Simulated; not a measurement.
# Fe4As4S4, a composed functional: a self-consistent calculation at fixed positions

Program: an electronic-structure code (development build), plane waves with its own PAW datasets. The cell matches entry 2104752 of the Crystallography Open Database, at 0.978 times its volume per atom.

## Input

Lengths are in Å, energies in eV and positions fractional. Keys for the starting density, mixing and convergence are left out.

```yaml
crystal:
  lattice:
    - [5.70007416, 0.0, 0.0]
    - [0.0, 5.62707848, 0.0]
    - [-2.16919731, 0.0, 5.31811473]
  atoms:
    - { symbol: Fe, position: [0.272, 0.0, 0.289] }
    - { symbol: Fe, position: [0.728, 0.0, 0.711] }
    - { symbol: Fe, position: [0.275, 0.502, 0.787] }
    - { symbol: Fe, position: [0.725, 0.498, 0.213] }
    - { symbol: As, position: [0.154, 0.371, 0.363] }
    - { symbol: As, position: [0.846, 0.629, 0.637] }
    - { symbol: As, position: [0.155, 0.129, 0.863] }
    - { symbol: As, position: [0.845, 0.871, 0.137] }
    - { symbol: S, position: [0.346, 0.63, 0.175] }
    - { symbol: S, position: [0.654, 0.37, 0.825] }
    - { symbol: S, position: [0.343, 0.869, 0.675] }
    - { symbol: S, position: [0.657, 0.131, 0.325] }
kpoints:
  mp_grid: { grid: [4, 3, 4], shift: [0.0, 0.5, 0.0] }
magnetization:
  spin_polarized: false
scf:
  occupations: { method: fermi_dirac, width: 0.1003 }
  lower_state_search: "off"
hamiltonian:
  pseudopotentials: { kind: paw }
  xc: { exchange: { b88: 0.29, pbe: 0.71 }, correlation: lyp }
basis:
  ecutwfc: 420
```

## Result

- Free energy: -40988.5307 eV per cell, -3415.7109 eV per atom (its zero depends on the PAW datasets)
- Energy extrapolated to zero smearing: -40988.5011 eV per cell
- Valence electrons: 148
- k-points at the start of the run: 26
- Spin: not polarised

Electrons near each atom are the smooth valence density's integral over a sphere (radii in Å: Fe 1.40, As 1.40, S 1.32). The spheres may overlap, only waves up to 11 Å⁻¹ are summed, and the values aren't ionic charges.

| Atom | Electrons |
|---|---|
| Fe 1 | 16.48 |
| Fe 2 | 16.48 |
| Fe 3 | 16.52 |
| Fe 4 | 16.52 |
| As 5 | 14.37 |
| As 6 | 14.37 |
| As 7 | 14.36 |
| As 8 | 14.36 |
| S 9 | 5.64 |
| S 10 | 5.64 |
| S 11 | 5.65 |
| S 12 | 5.65 |

Long-wave Fourier components of the smooth valence density, as its integral over the cell times exp(-iG·r), in electrons:

| h k l | d, Å | Re | Im |
|---|---|---|---|
| 0 1 0 | 5.627 | -0.04 | 0.00 |
| 0 0 1 | 5.318 | -0.35 | 0.00 |
| 1 0 0 | 5.278 | 10.7 | 0.00 |
| 1 0 -1 | 4.749 | -0.37 | 0.00 |
| 0 1 1 | 3.865 | 3.70 | 0.00 |
| 0 1 -1 | 3.865 | 4.40 | 0.00 |
| 1 1 0 | 3.850 | -18.1 | 0.00 |
| 1 -1 0 | 3.850 | 19.1 | 0.00 |
| 1 1 -1 | 3.629 | 38.1 | 0.00 |
| 1 -1 -1 | 3.629 | 38.0 | 0.00 |
| 1 0 1 | 3.192 | -0.06 | 0.00 |
| 1 0 -2 | 2.845 | -39.9 | 0.00 |
| 2 0 -1 | 2.827 | 1.06 | 0.00 |
| 0 2 0 | 2.813 | 41.6 | 0.00 |

This state isn't known to be the ground state.
